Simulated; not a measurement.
# K2CaC2O6, r2SCAN: a self-consistent calculation at fixed positions

Program: an electronic-structure code (development build), plane waves with its own PAW datasets. The cell matches entry 9016684 of the Crystallography Open Database, at 1.007 times its volume per atom.

## Input

Lengths are in Å, energies in eV and positions fractional. Keys for the starting density, mixing and convergence are left out.

```yaml
crystal:
  lattice:
    - [2.697089, 4.671494, 0.0]
    - [-2.697089, 4.671494, 0.0]
    - [0.0, -3.114326, 6.065469]
  atoms:
    - { symbol: K, position: [0.20927, 0.20927, 0.62781] }
    - { symbol: K, position: [0.79073, 0.79073, 0.37219] }
    - { symbol: Ca, position: [0.0, 0.0, 0.0] }
    - { symbol: C, position: [0.58831, 0.58831, 0.76493] }
    - { symbol: C, position: [0.41169, 0.41169, 0.23507] }
    - { symbol: O, position: [0.72528, 0.312, 0.76256] }
    - { symbol: O, position: [0.72528, 0.72528, 0.76256] }
    - { symbol: O, position: [0.312, 0.72528, 0.76256] }
    - { symbol: O, position: [0.27472, 0.688, 0.23744] }
    - { symbol: O, position: [0.688, 0.27472, 0.23744] }
    - { symbol: O, position: [0.27472, 0.27472, 0.23744] }
kpoints:
  mp_grid: { grid: [4, 4, 3], shift: [0.0, 0.0, 0.5] }
magnetization:
  spin_polarized: false
scf:
  occupations: { method: fermi_dirac }
  lower_state_search: "off"
hamiltonian:
  pseudopotentials: { kind: paw }
  xc: r2scan
basis:
  ecutwfc: 500
```

## Result

- Free energy: -8829.7878 eV per cell, -802.7080 eV per atom (its zero depends on the PAW datasets)
- Energy extrapolated to zero smearing: -8829.7878 eV per cell
- Valence electrons: 72
- k-points at the start of the run: 17
- Spin: not polarised

Electrons near each atom are the smooth valence density's integral over a sphere (radii in Å: K 1.40, Ca 1.40, C 1.06, O 0.95). The spheres may overlap, only waves up to 11 Å⁻¹ are summed, and the values aren't ionic charges.

| Atom | Electrons |
|---|---|
| K 1 | 7.85 |
| K 2 | 7.85 |
| Ca 3 | 8.54 |
| C 4 | 5.94 |
| C 5 | 5.94 |
| O 6 | 5.99 |
| O 7 | 5.99 |
| O 8 | 5.99 |
| O 9 | 5.99 |
| O 10 | 5.99 |
| O 11 | 5.99 |

Long-wave Fourier components of the smooth valence density, as its integral over the cell times exp(-iG·r), in electrons:

| h k l | d, Å | Re | Im |
|---|---|---|---|
| 0 0 1 | 6.066 | 1.12 | 0.00 |
| 0 1 0 | 4.525 | -1.44 | 0.00 |
| 1 1 -1 | 4.525 | -1.44 | 0.00 |
| 1 0 0 | 4.525 | -1.44 | 0.00 |
| 0 1 -1 | 4.156 | 8.68 | 0.00 |
| 1 0 -1 | 4.156 | 8.68 | 0.00 |
| 1 1 0 | 4.156 | 8.68 | 0.00 |
| 1 1 -2 | 3.259 | -1.39 | 0.00 |
| 0 1 1 | 3.259 | -1.39 | 0.00 |
| 1 0 1 | 3.259 | -1.39 | 0.00 |
| 0 0 2 | 3.033 | -25.8 | 0.00 |
| 0 1 -2 | 2.871 | 25.7 | 0.00 |
| 1 0 -2 | 2.871 | 25.7 | 0.00 |
| 1 1 1 | 2.871 | 25.7 | 0.00 |

This state isn't known to be the ground state.
